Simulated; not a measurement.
# TbSi2Ag2, a composed functional: a self-consistent calculation at fixed positions

Program: an electronic-structure code (development build), plane waves with its own PAW datasets. The cell is strained, with displaced atoms. It was generated, and needn't be a real material.

## Input

Lengths are in Å, energies in eV and positions fractional. Keys for the starting density, mixing and convergence are left out.

```yaml
crystal:
  lattice:
    - [-0.026091, 4.262703, 0.005667]
    - [4.231725, -0.026091, -0.039164]
    - [2.153658, 2.11095, -5.534364]
  atoms:
    - { symbol: Tb, position: [0.956276, 0.979357, 0.993568] }
    - { symbol: Si, position: [0.37917, 0.372848, 0.221068] }
    - { symbol: Si, position: [0.640374, 0.626551, 0.769869] }
    - { symbol: Ag, position: [0.737546, 0.262809, 0.492712] }
    - { symbol: Ag, position: [0.237805, 0.7454, 0.482756] }
kpoints:
  mp_grid: { grid: [5, 5, 3], shift: [0.5, 0.5, 0.0] }
magnetization:
  spin_polarized: false
scf:
  occupations: { method: fermi_dirac }
  lower_state_search: standard
hamiltonian:
  pseudopotentials: { kind: paw }
  xc: { exchange: r2scan, correlation: pbe }
basis:
  ecutwfc: 500
```

## Result

- Free energy: -26437.0988 eV per cell, -5287.4198 eV per atom (its zero depends on the PAW datasets)
- Energy extrapolated to zero smearing: -26437.0299 eV per cell
- Valence electrons: 65
- k-points at the start of the run: 38
- Spin: not polarised

Electrons near each atom are the smooth valence density's integral over a sphere (radii in Å: Tb 1.40, Si 1.40, Ag 1.40). The spheres may overlap, only waves up to 11 Å⁻¹ are summed, and the values aren't ionic charges.

| Atom | Electrons |
|---|---|
| Tb 1 | 16.68 |
| Si 2 | 3.41 |
| Si 3 | 3.38 |
| Ag 4 | 18.22 |
| Ag 5 | 18.24 |

Long-wave Fourier components of the smooth valence density, as its integral over the cell times exp(-iG·r), in electrons:

| h k l | d, Å | Re | Im |
|---|---|---|---|
| 0 0 1 | 5.517 | -16.5 | -1.89 |
| 1 0 0 | 3.979 | 10.6 | 3.96 |
| 0 1 1 | 3.975 | 12.9 | 2.39 |
| 1 0 1 | 3.973 | 8.96 | 4.28 |
| 0 1 0 | 3.926 | 9.27 | 1.83 |
| 1 -1 0 | 3.021 | -11.7 | -1.10 |
| 1 1 1 | 2.985 | -12.6 | 1.63 |
| 0 1 2 | 2.801 | 8.66 | 1.98 |
| 1 0 -1 | 2.788 | 12.4 | 2.45 |
| 1 0 2 | 2.781 | 12.3 | 4.13 |
| 0 0 2 | 2.758 | 32.5 | 4.42 |
| 0 1 -1 | 2.751 | 12.2 | 0.89 |
| 1 -1 -1 | 2.667 | 33.5 | 1.68 |
| 1 1 2 | 2.638 | 31.8 | 9.44 |

This state isn't known to be the ground state.
